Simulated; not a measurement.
# Rb3Au3Ga2, r2SCAN: a self-consistent calculation at fixed positions

Program: an electronic-structure code (development build), plane waves with its own PAW datasets. The cell is a known structure type with other elements put in, at an estimated volume. It was generated, and needn't be a real material.

## Input

Lengths are in Å, energies in eV and positions fractional. Keys for the starting density, mixing and convergence are left out.

```yaml
crystal:
  lattice:
    - [6.200571, 0.0, 0.0]
    - [-3.100285, 5.369856, 0.0]
    - [-3.100285, 1.789952, 7.176305]
  atoms:
    - { symbol: Rb, position: [0.5, 0.5, 0.5] }
    - { symbol: Au, position: [0.5, 0.0, 0.0] }
    - { symbol: Au, position: [0.0, 0.5, 0.0] }
    - { symbol: Au, position: [0.5, 0.5, 0.0] }
    - { symbol: Ga, position: [0.2423, 0.7577, 0.7269] }
    - { symbol: Ga, position: [0.7577, 0.2423, 0.2731] }
    - { symbol: Rb, position: [0.0807, 0.9193, 0.2421] }
    - { symbol: Rb, position: [0.9193, 0.0807, 0.7579] }
kpoints:
  mp_grid: { grid: [4, 4, 3], shift: [0.5, 0.5, 0.5] }
magnetization:
  spin_polarized: false
scf:
  occupations: { method: cold, width: 0.0136 }
  lower_state_search: "off"
hamiltonian:
  pseudopotentials: { kind: paw }
  xc: r2scan
basis:
  ecutwfc: 500
```

## Result

- Free energy: -56906.4105 eV per cell, -7113.3013 eV per atom (its zero depends on the PAW datasets)
- Energy extrapolated to zero smearing: -56906.4104 eV per cell
- Valence electrons: 110
- k-points at the start of the run: 16
- Spin: not polarised

Electrons near each atom are the smooth valence density's integral over a sphere (radii in Å: Rb 1.40, Au 1.40, Ga 1.40). The spheres may overlap, only waves up to 11 Å⁻¹ are summed, and the values aren't ionic charges.

| Atom | Electrons |
|---|---|
| Rb 1 | 7.45 |
| Au 2 | 17.81 |
| Au 3 | 17.81 |
| Au 4 | 17.81 |
| Ga 5 | 11.89 |
| Ga 6 | 11.89 |
| Rb 7 | 7.50 |
| Rb 8 | 7.50 |

Long-wave Fourier components of the smooth valence density, as its integral over the cell times exp(-iG·r), in electrons:

| h k l | d, Å | Re | Im |
|---|---|---|---|
| 0 0 1 | 7.176 | 42.0 | 0.00 |
| 1 0 0 | 5.210 | -10.0 | 0.00 |
| 1 -1 -1 | 5.210 | -10.0 | 0.00 |
| 0 1 0 | 5.210 | -10.0 | 0.00 |
| 1 0 -1 | 4.805 | -24.6 | 0.00 |
| 1 -1 0 | 4.805 | -24.7 | 0.00 |
| 0 1 1 | 4.805 | -24.6 | 0.00 |
| 0 1 -1 | 3.801 | 6.53 | 0.00 |
| 1 0 1 | 3.801 | 6.53 | 0.00 |
| 1 -1 -2 | 3.801 | 6.50 | 0.00 |
| 0 0 2 | 3.588 | 16.4 | 0.00 |
| 0 1 2 | 3.359 | -20.6 | 0.00 |
| 1 0 -2 | 3.359 | -20.6 | 0.00 |
| 1 -1 1 | 3.359 | -20.6 | 0.00 |

This state isn't known to be the ground state.
